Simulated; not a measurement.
# Al4Eu2, PBE: a self-consistent calculation at fixed positions

Program: an electronic-structure code (development build), plane waves with its own PAW datasets. The cell matches entry 1539593 of the Crystallography Open Database, at 0.972 times its volume per atom.

## Input

Lengths are in Å, energies in eV and positions fractional. Keys for the starting density, mixing and convergence are left out.

```yaml
crystal:
  lattice:
    - [0.0, 4.026444, 4.026444]
    - [4.026444, 0.0, 4.026444]
    - [4.026444, 4.026444, 0.0]
  atoms:
    - { symbol: Al, position: [0.625, 0.625, 0.625] }
    - { symbol: Al, position: [0.125, 0.625, 0.625] }
    - { symbol: Al, position: [0.625, 0.625, 0.125] }
    - { symbol: Al, position: [0.625, 0.125, 0.625] }
    - { symbol: Eu, position: [0.0, 0.0, 0.0] }
    - { symbol: Eu, position: [0.25, 0.25, 0.25] }
kpoints:
  mp_grid: { grid: [4, 4, 4], shift: [0.0, 0.0, 0.0] }
magnetization:
  spin_polarized: false
scf:
  occupations: { method: fermi_dirac }
  lower_state_search: "off"
hamiltonian:
  pseudopotentials: { kind: paw }
  xc: pbe
basis:
  ecutwfc: 420
```

## Result

- Free energy: -19672.8788 eV per cell, -3278.8131 eV per atom (its zero depends on the PAW datasets)
- Energy extrapolated to zero smearing: -19672.0782 eV per cell
- Valence electrons: 46
- k-points at the start of the run: 8
- Spin: not polarised

Electrons near each atom are the smooth valence density's integral over a sphere (radii in Å: Al 1.40, Eu 1.40). The spheres may overlap, only waves up to 11 Å⁻¹ are summed, and the values aren't ionic charges.

| Atom | Electrons |
|---|---|
| Al 1 | 2.05 |
| Al 2 | 2.05 |
| Al 3 | 2.05 |
| Al 4 | 2.05 |
| Eu 5 | 14.78 |
| Eu 6 | 14.78 |

Long-wave Fourier components of the smooth valence density, as its integral over the cell times exp(-iG·r), in electrons:

| h k l | d, Å | Re | Im |
|---|---|---|---|
| 0 0 1 | 4.649 | 10.7 | -10.7 |
| 0 1 0 | 4.649 | 10.7 | -10.7 |
| 1 0 0 | 4.649 | 10.7 | -10.7 |
| 1 1 1 | 4.649 | 10.7 | 10.7 |
| 0 1 -1 | 2.847 | 18.2 | 0.00 |
| 1 0 -1 | 2.847 | 18.2 | 0.00 |
| 1 1 2 | 2.847 | 18.2 | 0.00 |
| 1 2 1 | 2.847 | 18.2 | 0.00 |
| 1 -1 0 | 2.847 | 18.2 | 0.00 |
| 2 1 1 | 2.847 | 18.2 | 0.00 |
| 0 1 2 | 2.428 | 7.85 | 7.85 |
| 0 2 1 | 2.428 | 7.85 | 7.85 |
| 1 0 2 | 2.428 | 7.85 | 7.85 |
| 1 1 -1 | 2.428 | 7.85 | -7.85 |

This state isn't known to be the ground state.
